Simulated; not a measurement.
# Rb4Se6Si2, PBE: a self-consistent calculation at fixed positions

Program: an electronic-structure code (development build), plane waves with its own PAW datasets. The cell is a known structure type with other elements put in, then strained and with its atoms displaced. It was generated, and needn't be a real material.

## Input

Lengths are in Å, energies in eV and positions fractional. Keys for the starting density, mixing and convergence are left out.

```yaml
crystal:
  lattice:
    - [-0.006266, 7.146257, 0.004427]
    - [6.813399, -3.579227, 0.115902]
    - [-1.418932, 3.569159, -8.202379]
  atoms:
    - { symbol: Rb, position: [0.815311, 0.44482, 0.8157] }
    - { symbol: Rb, position: [0.18562, 0.560484, 0.184558] }
    - { symbol: Se, position: [0.105675, 0.808396, 0.597422] }
    - { symbol: Se, position: [0.883005, 0.184275, 0.409915] }
    - { symbol: Si, position: [0.125301, 0.053643, 0.816973] }
    - { symbol: Si, position: [0.878819, 0.954901, 0.188862] }
    - { symbol: Se, position: [0.29068, 0.998265, 0.997451] }
    - { symbol: Se, position: [0.712265, 0.998937, 0.999095] }
    - { symbol: Rb, position: [0.588261, 0.802316, 0.63258] }
    - { symbol: Rb, position: [0.412131, 0.19794, 0.368153] }
    - { symbol: Se, position: [0.297238, 0.377104, 0.773116] }
    - { symbol: Se, position: [0.697602, 0.632668, 0.226616] }
kpoints:
  mp_grid: { grid: [3, 3, 3], shift: [0.0, 0.0, 0.0] }
magnetization:
  spin_polarized: false
scf:
  occupations: { method: fermi_dirac }
  lower_state_search: "off"
hamiltonian:
  pseudopotentials: { kind: paw }
  xc: pbe
basis:
  ecutwfc: 420
```

## Result

- Free energy: -47166.0679 eV per cell, -3930.5057 eV per atom (its zero depends on the PAW datasets)
- Energy extrapolated to zero smearing: -47166.0671 eV per cell
- Valence electrons: 140
- k-points at the start of the run: 14
- Spin: not polarised

Electrons near each atom are the smooth valence density's integral over a sphere (radii in Å: Rb 1.40, Se 1.40, Si 1.40). The spheres may overlap, only waves up to 11 Å⁻¹ are summed, and the values aren't ionic charges.

| Atom | Electrons |
|---|---|
| Rb 1 | 7.45 |
| Rb 2 | 7.44 |
| Se 3 | 15.11 |
| Se 4 | 15.14 |
| Si 5 | 3.29 |
| Si 6 | 3.37 |
| Se 7 | 14.92 |
| Se 8 | 14.91 |
| Rb 9 | 7.46 |
| Rb 10 | 7.45 |
| Se 11 | 15.05 |
| Se 12 | 15.07 |

Long-wave Fourier components of the smooth valence density, as its integral over the cell times exp(-iG·r), in electrons:

| h k l | d, Å | Re | Im |
|---|---|---|---|
| 0 0 1 | 8.179 | 7.72 | 0.90 |
| 0 1 0 | 6.691 | 16.7 | 1.25 |
| 1 -1 1 | 6.066 | 4.24 | -0.52 |
| 1 0 0 | 6.062 | 3.78 | 0.67 |
| 0 1 -1 | 5.731 | 8.27 | 1.09 |
| 1 -1 0 | 5.721 | 8.32 | 1.15 |
| 1 0 1 | 5.710 | 9.06 | 0.23 |
| 0 1 1 | 4.761 | 11.6 | -0.08 |
| 1 0 -1 | 4.317 | -37.0 | -1.81 |
| 1 -1 2 | 4.315 | -36.6 | -0.30 |
| 0 0 2 | 4.089 | -0.35 | 0.18 |
| 1 -1 -1 | 3.958 | -3.42 | 0.43 |
| 1 0 2 | 3.952 | -3.04 | 0.27 |
| 1 -2 1 | 3.825 | -2.70 | -1.55 |

This state isn't known to be the ground state.
